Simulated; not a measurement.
# Cs2Y2Cd2Se6, a composed functional: a self-consistent calculation at fixed positions

Program: an electronic-structure code (development build), plane waves with its own PAW datasets. The cell is strained, with displaced atoms. It was generated, and needn't be a real material.

## Input

Lengths are in Å, energies in eV and positions fractional. Keys for the starting density, mixing and convergence are left out.

```yaml
crystal:
  lattice:
    - [4.099408, -0.026686, 0.013753]
    - [2.099502, -7.759923, 0.008046]
    - [-0.0359, 0.001636, -10.741944]
  atoms:
    - { symbol: Cs, position: [0.769598, 0.525683, 0.767606] }
    - { symbol: Cs, position: [0.241, 0.47792, 0.258763] }
    - { symbol: "Y", position: [0.967342, 0.982232, 0.99529] }
    - { symbol: "Y", position: [0.015915, 0.989718, 0.473718] }
    - { symbol: Cd, position: [0.524673, 0.088983, 0.769451] }
    - { symbol: Cd, position: [0.53832, 0.882083, 0.241789] }
    - { symbol: Se, position: [0.422579, 0.236831, 0.952243] }
    - { symbol: Se, position: [0.562717, 0.765529, 0.454533] }
    - { symbol: Se, position: [0.657595, 0.727554, 0.059963] }
    - { symbol: Se, position: [0.355458, 0.238232, 0.552662] }
    - { symbol: Se, position: [0.027338, 0.860771, 0.752896] }
    - { symbol: Se, position: [0.954639, 0.118496, 0.23643] }
kpoints:
  mp_grid: { grid: [5, 3, 2], shift: [0.0, 0.0, 0.5] }
magnetization:
  spin_polarized: false
scf:
  occupations: { method: fermi_dirac }
  lower_state_search: "off"
hamiltonian:
  pseudopotentials: { kind: paw }
  xc: { exchange: r2scan, correlation: pbesol }
basis:
  ecutwfc: 500
```

## Result

- Free energy: -68600.7887 eV per cell, -5716.7324 eV per atom (its zero depends on the PAW datasets)
- Energy extrapolated to zero smearing: -68600.7887 eV per cell
- Valence electrons: 176
- k-points at the start of the run: 15
- Spin: not polarised

Electrons near each atom are the smooth valence density's integral over a sphere (radii in Å: Cs 1.40, Y 1.40, Cd 1.40, Se 1.40). The spheres may overlap, only waves up to 11 Å⁻¹ are summed, and the values aren't ionic charges.

| Atom | Electrons |
|---|---|
| Cs 1 | 6.73 |
| Cs 2 | 6.71 |
| Y 3 | 8.88 |
| Y 4 | 8.90 |
| Cd 5 | 19.09 |
| Cd 6 | 19.05 |
| Se 7 | 15.35 |
| Se 8 | 15.33 |
| Se 9 | 15.31 |
| Se 10 | 15.13 |
| Se 11 | 15.29 |
| Se 12 | 15.23 |

Long-wave Fourier components of the smooth valence density, as its integral over the cell times exp(-iG·r), in electrons:

| h k l | d, Å | Re | Im |
|---|---|---|---|
| 0 0 1 | 10.742 | 5.17 | -1.87 |
| 0 1 0 | 7.746 | 56.1 | 5.68 |
| 0 1 -1 | 6.284 | -16.8 | -1.60 |
| 0 1 1 | 6.282 | 17.2 | -0.67 |
| 0 0 2 | 5.371 | -12.9 | 2.95 |
| 0 1 -2 | 4.414 | -20.0 | -7.38 |
| 0 1 2 | 4.413 | -15.7 | 0.46 |
| 1 1 0 | 3.975 | -26.5 | 5.49 |
| 1 0 0 | 3.950 | -29.5 | 7.76 |
| 0 2 0 | 3.873 | -20.9 | -1.52 |
| 1 1 -1 | 3.736 | 33.0 | 9.69 |
| 1 1 1 | 3.720 | -34.8 | 7.30 |
| 1 0 -1 | 3.715 | -8.19 | 12.6 |
| 1 0 1 | 3.700 | 8.42 | 11.9 |

This state isn't known to be the ground state.
